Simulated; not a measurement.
# Sr2P2Pd2, PBE with spin-orbit coupling: a self-consistent calculation at fixed positions

Program: an electronic-structure code (development build), plane waves with its own PAW datasets. The cell is a known structure type with other elements put in, at an estimated volume. It was generated, and needn't be a real material.

## Input

Lengths are in Å, energies in eV and positions fractional. Keys for the starting density, mixing and convergence are left out.

```yaml
crystal:
  lattice:
    - [2.160444, 3.741999, 0.0]
    - [-2.160444, 3.741999, 0.0]
    - [0.0, 0.0, 8.484164]
  atoms:
    - { symbol: Sr, position: [0.0, 0.0, 0.0] }
    - { symbol: Sr, position: [0.0, 0.0, 0.5] }
    - { symbol: P, position: [0.3333, 0.3334, 0.25] }
    - { symbol: P, position: [0.6666, 0.6667, 0.75] }
    - { symbol: Pd, position: [0.3333, 0.3334, 0.75] }
    - { symbol: Pd, position: [0.6666, 0.6667, 0.25] }
kpoints:
  mp_grid: { grid: [5, 5, 2], shift: [0.0, 0.0, 0.0] }
magnetization:
  noncollinear: true
  spin_orbit: true
scf:
  occupations: { method: fermi_dirac, width: 0.0874 }
hamiltonian:
  pseudopotentials: { kind: paw_fr }
  xc: pbe
basis:
  ecutwfc: 420
```

## Result

- Free energy: -22556.7299 eV per cell, -3759.4550 eV per atom (its zero depends on the PAW datasets)
- Energy extrapolated to zero smearing: -22556.6699 eV per cell
- Valence electrons: 66
- k-points at the start of the run: 18
- Spin: spinor wavefunctions, with every site's spin moment under 0.01 μB

Electrons near each atom are the smooth valence density's integral over a sphere (radii in Å: Sr 1.40, P 1.39, Pd 1.40). The spheres may overlap, only waves up to 11 Å⁻¹ are summed, and the values aren't ionic charges.

| Atom | Electrons |
|---|---|
| Sr 1 | 8.04 |
| Sr 2 | 8.04 |
| P 3 | 4.52 |
| P 4 | 4.52 |
| Pd 5 | 17.33 |
| Pd 6 | 17.33 |

Long-wave Fourier components of the smooth valence density, as its integral over the cell times exp(-iG·r), in electrons:

| h k l | d, Å | Re | Im |
|---|---|---|---|
| 0 0 2 | 4.242 | -21.9 | 0.00 |
| 1 1 0 | 3.742 | -4.53 | 0.00 |
| 0 1 0 | 3.742 | -4.54 | 0.01 |
| 1 0 0 | 3.742 | -4.54 | -0.01 |
| 1 1 1 | 3.424 | -18.2 | 0.00 |
| 1 1 -1 | 3.424 | 18.2 | 0.00 |
| 0 1 1 | 3.424 | 18.2 | -0.01 |
| 0 1 -1 | 3.424 | -18.2 | 0.01 |
| 1 0 1 | 3.424 | 18.2 | 0.01 |
| 1 0 -1 | 3.424 | -18.2 | -0.01 |
| 1 1 2 | 2.806 | 21.0 | 0.00 |
| 1 1 -2 | 2.806 | 21.0 | 0.00 |
| 0 1 2 | 2.806 | 21.0 | 0.00 |
| 0 1 -2 | 2.806 | 21.0 | 0.00 |

This state isn't known to be the ground state.
